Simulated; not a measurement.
# TaZn5Mn2F6K2, PBE: a self-consistent calculation at fixed positions

Program: an electronic-structure code (development build), plane waves with its own PAW datasets. The cell is a stack of two films. It was generated, and needn't be a real material.

## Input

Lengths are in Å, energies in eV and positions fractional. Keys for the starting density, mixing and convergence are left out.

```yaml
crystal:
  lattice:
    - [4.202114, 0.000649, 0.031506]
    - [0.000736, 4.794831, 0.108375]
    - [0.100045, 0.303307, 13.175109]
  atoms:
    - { symbol: Ta, position: [0.700871, 0.314429, 0.309148] }
    - { symbol: Zn, position: [0.184579, 0.606862, 0.11966] }
    - { symbol: Zn, position: [0.178722, 0.850852, 0.312479] }
    - { symbol: Zn, position: [0.181394, 0.087, 0.125209] }
    - { symbol: Zn, position: [0.664242, 0.330123, 0.055452] }
    - { symbol: Zn, position: [0.696141, 0.841283, 0.187733] }
    - { symbol: Mn, position: [0.637698, 0.834278, 0.624101] }
    - { symbol: Mn, position: [0.608615, 0.846418, 0.916047] }
    - { symbol: F, position: [0.177846, 0.831601, 0.618418] }
    - { symbol: F, position: [0.113804, 0.88279, 0.91363] }
    - { symbol: F, position: [0.637182, 0.340167, 0.609367] }
    - { symbol: F, position: [0.644043, 0.346622, 0.914423] }
    - { symbol: F, position: [0.669612, 0.856504, 0.459793] }
    - { symbol: F, position: [0.629712, 0.864262, 0.758823] }
    - { symbol: K, position: [0.151159, 0.358002, 0.477702] }
    - { symbol: K, position: [0.143605, 0.316072, 0.761816] }
kpoints:
  mp_grid: { grid: [4, 4, 2], shift: [0.0, 0.5, 0.5] }
magnetization:
  spin_polarized: false
scf:
  occupations: { method: fermi_dirac }
  lower_state_search: "off"
hamiltonian:
  pseudopotentials: { kind: paw }
  xc: pbe
basis:
  ecutwfc: 420
```

## Result

- Free energy: -42245.8771 eV per cell, -2640.3673 eV per atom (its zero depends on the PAW datasets)
- Energy extrapolated to zero smearing: -42245.5063 eV per cell
- Valence electrons: 163
- k-points at the start of the run: 16
- Spin: not polarised

Electrons near each atom are the smooth valence density's integral over a sphere (radii in Å: Ta 1.40, Zn 1.40, Mn 1.40, F 0.96, K 1.40). The spheres may overlap, only waves up to 11 Å⁻¹ are summed, and the values aren't ionic charges.

| Atom | Electrons |
|---|---|
| Ta 1 | 10.74 |
| Zn 2 | 11.45 |
| Zn 3 | 11.16 |
| Zn 4 | 11.55 |
| Zn 5 | 11.55 |
| Zn 6 | 11.50 |
| Mn 7 | 14.64 |
| Mn 8 | 14.06 |
| F 9 | 6.69 |
| F 10 | 6.66 |
| F 11 | 6.65 |
| F 12 | 6.70 |
| F 13 | 6.62 |
| F 14 | 6.75 |
| K 15 | 7.92 |
| K 16 | 7.81 |

Long-wave Fourier components of the smooth valence density, as its integral over the cell times exp(-iG·r), in electrons:

| h k l | d, Å | Re | Im |
|---|---|---|---|
| 0 0 1 | 13.164 | 12.8 | -7.23 |
| 0 0 2 | 6.582 | -0.52 | -17.5 |
| 0 1 0 | 4.791 | 19.2 | 18.9 |
| 0 1 1 | 4.570 | -5.57 | -0.19 |
| 0 1 -1 | 4.438 | 5.87 | -6.93 |
| 0 0 3 | 4.388 | 1.36 | 13.2 |
| 1 0 0 | 4.202 | -15.9 | 15.7 |
| 1 0 1 | 4.020 | -12.4 | -12.9 |
| 1 0 -1 | 3.985 | 7.99 | 12.6 |
| 0 1 2 | 3.960 | -4.70 | -4.54 |
| 0 1 -2 | 3.792 | -10.5 | -9.18 |
| 1 0 2 | 3.566 | -10.4 | 4.72 |
| 1 0 -2 | 3.518 | -1.04 | 4.11 |
| 0 1 3 | 3.312 | -23.0 | 12.3 |

This state isn't known to be the ground state.
